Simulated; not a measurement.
# Yb3OSn, r2SCAN: a self-consistent calculation at fixed positions

Program: an electronic-structure code (development build), plane waves with its own PAW datasets. The cell is a crystal's, with a point defect. It was generated, and needn't be a real material.

## Input

Lengths are in Å, energies in eV and positions fractional. Keys for the starting density, mixing and convergence are left out.

```yaml
crystal:
  lattice:
    - [4.802041, -0.001195, 0.000773]
    - [-0.001195, 4.803001, -0.001455]
    - [0.000773, -0.001455, 4.801288]
  atoms:
    - { symbol: Yb, position: [0.024923, 0.033457, 0.071456] }
    - { symbol: O, position: [0.516103, 0.485623, 0.550915] }
    - { symbol: Yb, position: [0.020228, 0.573603, 0.503721] }
    - { symbol: Sn, position: [0.501316, 0.003153, 0.501703] }
    - { symbol: Yb, position: [0.492519, 0.479772, 0.014532] }
kpoints:
  mp_grid: { grid: [4, 4, 4], shift: [0.0, 0.0, 0.0] }
magnetization:
  spin_polarized: false
scf:
  occupations: { method: cold, width: 0.0138 }
  lower_state_search: "off"
hamiltonian:
  pseudopotentials: { kind: paw }
  xc: r2scan
basis:
  ecutwfc: 500
```

## Result

- Free energy: -48027.3525 eV per cell, -9605.4705 eV per atom (its zero depends on the PAW datasets)
- Energy extrapolated to zero smearing: -48027.3525 eV per cell
- Valence electrons: 92
- k-points at the start of the run: 36
- Spin: not polarised

Electrons near each atom are the smooth valence density's integral over a sphere (radii in Å: Yb 1.40, O 0.95, Sn 1.40). The spheres may overlap, only waves up to 11 Å⁻¹ are summed, and the values aren't ionic charges.

| Atom | Electrons |
|---|---|
| Yb 1 | 22.15 |
| O 2 | 5.69 |
| Yb 3 | 22.14 |
| Sn 4 | 12.34 |
| Yb 5 | 22.17 |

Long-wave Fourier components of the smooth valence density, as its integral over the cell times exp(-iG·r), in electrons:

| h k l | d, Å | Re | Im |
|---|---|---|---|
| 0 1 0 | 4.803 | -12.6 | 1.59 |
| 1 0 0 | 4.802 | 3.45 | -6.05 |
| 0 0 1 | 4.801 | 1.99 | -8.35 |
| 1 -1 0 | 3.397 | 14.1 | -7.29 |
| 0 1 -1 | 3.397 | 11.1 | -5.15 |
| 1 0 1 | 3.396 | -7.11 | -8.80 |
| 1 1 0 | 3.395 | 14.8 | 6.75 |
| 1 0 -1 | 3.395 | -4.32 | 5.56 |
| 0 1 1 | 3.395 | 7.40 | -20.5 |
| 1 -1 1 | 2.774 | 48.6 | -1.77 |
| 1 1 -1 | 2.772 | 47.3 | -4.45 |
| 1 -1 -1 | 2.772 | 47.3 | 12.8 |
| 1 1 1 | 2.772 | 42.6 | -18.0 |
| 0 2 0 | 2.401 | 45.9 | -13.1 |

This state isn't known to be the ground state.
